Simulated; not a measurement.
# Si2LuPt2, a composed functional: a self-consistent calculation at fixed positions

Program: an electronic-structure code (development build), plane waves with its own PAW datasets. The cell matches entry 1538219 of the Crystallography Open Database, at 0.998 times its volume per atom.

## Input

Lengths are in Å, energies in eV and positions fractional. Keys for the starting density, mixing and convergence are left out.

```yaml
crystal:
  lattice:
    - [0.0, 4.092999, 0.0]
    - [4.092999, 0.0, 0.0]
    - [2.0465, 2.0465, -4.96668]
  atoms:
    - { symbol: Si, position: [0.37, 0.37, 0.26] }
    - { symbol: Si, position: [0.63, 0.63, 0.74] }
    - { symbol: Lu, position: [0.0, 0.0, 0.0] }
    - { symbol: Pt, position: [0.75, 0.25, 0.5] }
    - { symbol: Pt, position: [0.25, 0.75, 0.5] }
kpoints:
  mp_grid: { grid: [3, 3, 3], shift: [0, 0, 0] }
magnetization:
  spin_polarized: false
scf:
  occupations: { method: fermi_dirac, width: 0.0131 }
hamiltonian:
  pseudopotentials: { kind: paw }
  xc: { preset: r2scan0, exx: 0.272 }
basis:
  ecutwfc: 500
```

## Result

The hybrid ran on the mesh above. Its free energy and density were then corrected to a 5×5×4 mesh, by adding the change that an r2SCAN run showed between the two meshes.

- Free energy: -41087.5496 eV per cell, -8217.5099 eV per atom (its zero depends on the PAW datasets)
- Valence electrons: 69
- k-points at the start of the run: 6
- Spin: not polarised

Electrons near each atom are the smooth valence density's integral over a sphere (radii in Å: Si 1.40, Lu 1.40, Pt 1.40). The spheres may overlap, only waves up to 11 Å⁻¹ are summed, and the values aren't ionic charges.

| Atom | Electrons |
|---|---|
| Si 1 | 4.00 |
| Si 2 | 4.00 |
| Lu 3 | 22.73 |
| Pt 4 | 17.51 |
| Pt 5 | 17.51 |

Long-wave Fourier components of the smooth valence density, as its integral over the cell times exp(-iG·r), in electrons:

| h k l | d, Å | Re | Im |
|---|---|---|---|
| 0 0 1 | 4.967 | -8.75 | 0.00 |
| 0 1 0 | 3.784 | 16.8 | 0.00 |
| 0 1 1 | 3.784 | 16.8 | 0.00 |
| 1 0 0 | 3.784 | 16.8 | 0.00 |
| 1 0 1 | 3.784 | 16.8 | 0.00 |
| 1 1 1 | 2.894 | -2.52 | 0.00 |
| 1 -1 0 | 2.894 | -2.52 | 0.00 |
| 0 1 -1 | 2.574 | 16.4 | 0.00 |
| 1 0 -1 | 2.574 | 16.4 | 0.00 |
| 0 1 2 | 2.574 | 16.4 | 0.00 |
| 1 0 2 | 2.574 | 16.4 | 0.00 |
| 1 1 0 | 2.501 | 33.0 | 0.00 |
| 1 1 2 | 2.501 | 33.0 | 0.00 |
| 1 -1 1 | 2.501 | 33.0 | 0.00 |

This state isn't known to be the ground state.
